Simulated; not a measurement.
# Ta4Bi8Au3Pd, r2SCAN: a self-consistent calculation at fixed positions

Program: an electronic-structure code (development build), plane waves with its own PAW datasets. The cell is a crystal's, with a point defect. It was generated, and needn't be a real material.

## Input

Lengths are in Å, energies in eV and positions fractional. Keys for the starting density, mixing and convergence are left out.

```yaml
crystal:
  lattice:
    - [8.111188, -0.1473, -0.026211]
    - [-0.113196, 6.250954, -0.016282]
    - [-3.517642, 0.045391, 6.751618]
  atoms:
    - { symbol: Ta, position: [0.473496, 0.483082, 0.188557] }
    - { symbol: Ta, position: [0.497702, 0.996821, 0.295849] }
    - { symbol: Ta, position: [0.501315, 0.498011, 0.807935] }
    - { symbol: Ta, position: [0.482921, 0.015272, 0.696662] }
    - { symbol: Bi, position: [0.183369, 0.746799, 0.103747] }
    - { symbol: Bi, position: [0.811748, 0.247443, 0.423901] }
    - { symbol: Bi, position: [0.800303, 0.260207, 0.901882] }
    - { symbol: Bi, position: [0.189913, 0.748351, 0.588194] }
    - { symbol: Bi, position: [0.74767, 0.736528, 0.646694] }
    - { symbol: Bi, position: [0.276906, 0.241481, 0.869421] }
    - { symbol: Bi, position: [0.282525, 0.228981, 0.369312] }
    - { symbol: Bi, position: [0.726302, 0.760817, 0.13025] }
    - { symbol: Au, position: [0.410077, 0.629431, 0.441119] }
    - { symbol: Pd, position: [0.61581, 0.168478, 0.058862] }
    - { symbol: Au, position: [0.603666, 0.353691, 0.568128] }
    - { symbol: Au, position: [0.406498, 0.837365, 0.949384] }
kpoints:
  mp_grid: { grid: [3, 3, 3], shift: [0.0, 0.5, 0.5] }
magnetization:
  spin_polarized: false
scf:
  occupations: { method: fermi_dirac }
  lower_state_search: "off"
hamiltonian:
  pseudopotentials: { kind: paw }
  xc: r2scan
basis:
  ecutwfc: 500
```

## Result

- Free energy: -185522.0950 eV per cell, -11595.1309 eV per atom (its zero depends on the PAW datasets)
- Energy extrapolated to zero smearing: -185521.9754 eV per cell
- Valence electrons: 247
- k-points at the start of the run: 14
- Spin: not polarised

Electrons near each atom are the smooth valence density's integral over a sphere (radii in Å: Ta 1.40, Bi 1.40, Au 1.40, Pd 1.40). The spheres may overlap, only waves up to 11 Å⁻¹ are summed, and the values aren't ionic charges.

| Atom | Electrons |
|---|---|
| Ta 1 | 11.72 |
| Ta 2 | 11.66 |
| Ta 3 | 11.78 |
| Ta 4 | 11.70 |
| Bi 5 | 13.26 |
| Bi 6 | 13.20 |
| Bi 7 | 13.45 |
| Bi 8 | 13.23 |
| Bi 9 | 13.14 |
| Bi 10 | 13.32 |
| Bi 11 | 13.44 |
| Bi 12 | 13.26 |
| Au 13 | 19.07 |
| Pd 14 | 18.34 |
| Au 15 | 19.24 |
| Au 16 | 18.90 |

Long-wave Fourier components of the smooth valence density, as its integral over the cell times exp(-iG·r), in electrons:

| h k l | d, Å | Re | Im |
|---|---|---|---|
| 1 0 0 | 7.178 | -88.1 | 0.21 |
| 0 0 1 | 6.740 | 0.80 | 1.60 |
| 1 0 -1 | 6.711 | 2.61 | 0.65 |
| 0 1 0 | 6.248 | -3.89 | -3.00 |
| 1 -1 0 | 4.796 | -23.4 | -5.94 |
| 1 -1 -1 | 4.636 | -26.1 | 3.09 |
| 1 1 0 | 4.634 | 29.7 | 2.55 |
| 0 1 -1 | 4.595 | 17.2 | 4.68 |
| 0 1 1 | 4.570 | 21.3 | -1.02 |
| 1 1 -1 | 4.513 | -23.2 | 0.55 |
| 1 0 1 | 4.061 | -5.76 | 1.56 |
| 2 0 -1 | 4.042 | -1.46 | -1.80 |
| 1 0 -2 | 3.806 | -26.4 | 4.28 |
| 2 0 0 | 3.589 | -15.9 | 5.40 |

This state isn't known to be the ground state.
